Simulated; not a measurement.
# Sn12Cd4, PBEsol: a self-consistent calculation at fixed positions

Program: an electronic-structure code (development build), plane waves with its own PAW datasets. The cell is a slab in vacuum. It was generated, and needn't be a real material.

## Input

Lengths are in Å, energies in eV and positions fractional. Keys for the starting density, mixing and convergence are left out.

```yaml
crystal:
  lattice:
    - [6.39531, 0.0, 0.0]
    - [-3.199651, 6.797853, 0.0]
    - [0.0, 0.0, 21.027179]
  atoms:
    - { symbol: Sn, position: [0.306505, 0.665257, 0.194977] }
    - { symbol: Sn, position: [0.122, 0.269839, 0.455309] }
    - { symbol: Sn, position: [0.03049, 0.101669, 0.257277] }
    - { symbol: Sn, position: [0.797924, 0.631292, 0.527273] }
    - { symbol: Cd, position: [0.958874, 0.88242, 0.061199] }
    - { symbol: Cd, position: [0.723926, 0.439129, 0.321591] }
    - { symbol: Cd, position: [0.608866, 0.283372, 0.123462] }
    - { symbol: Cd, position: [0.443135, 0.844298, 0.390713] }
    - { symbol: Sn, position: [0.083538, 0.607454, 0.088054] }
    - { symbol: Sn, position: [0.842227, 0.16874, 0.346776] }
    - { symbol: Sn, position: [0.37504, 0.245155, 0.003549] }
    - { symbol: Sn, position: [0.160906, 0.796252, 0.283076] }
    - { symbol: Sn, position: [0.429332, 0.391686, 0.226872] }
    - { symbol: Sn, position: [0.182903, 0.936009, 0.494851] }
    - { symbol: Sn, position: [0.736808, 0.979252, 0.15802] }
    - { symbol: Sn, position: [0.507326, 0.517895, 0.435192] }
kpoints:
  mp_grid: { grid: [3, 3, 1], shift: [0.0, 0.0, 0.0] }
magnetization:
  spin_polarized: false
scf:
  occupations: { method: fermi_dirac }
  lower_state_search: "off"
hamiltonian:
  pseudopotentials: { kind: paw }
  xc: pbesol
basis:
  ecutwfc: 420
```

## Result

- Free energy: -104122.0367 eV per cell, -6507.6273 eV per atom (its zero depends on the PAW datasets)
- Energy extrapolated to zero smearing: -104121.8371 eV per cell
- Valence electrons: 248
- k-points at the start of the run: 5
- Spin: not polarised

Electrons near each atom are the smooth valence density's integral over a sphere (radii in Å: Sn 1.40, Cd 1.40). The spheres may overlap, only waves up to 11 Å⁻¹ are summed, and the values aren't ionic charges.

| Atom | Electrons |
|---|---|
| Sn 1 | 12.62 |
| Sn 2 | 12.40 |
| Sn 3 | 12.61 |
| Sn 4 | 12.29 |
| Cd 5 | 18.77 |
| Cd 6 | 18.88 |
| Cd 7 | 18.76 |
| Cd 8 | 18.75 |
| Sn 9 | 12.27 |
| Sn 10 | 12.56 |
| Sn 11 | 12.01 |
| Sn 12 | 12.38 |
| Sn 13 | 12.46 |
| Sn 14 | 12.23 |
| Sn 15 | 12.29 |
| Sn 16 | 12.52 |

Long-wave Fourier components of the smooth valence density, as its integral over the cell times exp(-iG·r), in electrons:

| h k l | d, Å | Re | Im |
|---|---|---|---|
| 0 0 1 | 21.027 | -16.4 | -143 |
| 0 0 2 | 10.514 | 13.0 | -3.42 |
| 0 0 3 | 7.009 | -10.3 | -36.9 |
| 0 1 0 | 6.798 | -1.30 | -0.67 |
| 0 1 1 | 6.468 | 3.74 | -9.83 |
| 0 1 -1 | 6.468 | 15.3 | -13.4 |
| 1 -1 0 | 5.788 | 12.6 | -28.1 |
| 1 0 0 | 5.786 | -0.56 | -1.06 |
| 0 1 2 | 5.708 | 12.9 | 6.52 |
| 0 1 -2 | 5.708 | -1.13 | 12.3 |
| 1 -1 1 | 5.580 | 0.47 | -3.22 |
| 1 -1 -1 | 5.580 | -0.83 | -21.7 |
| 1 0 1 | 5.579 | 10.3 | 7.59 |
| 1 0 -1 | 5.579 | 1.71 | -4.64 |

This state isn't known to be the ground state.
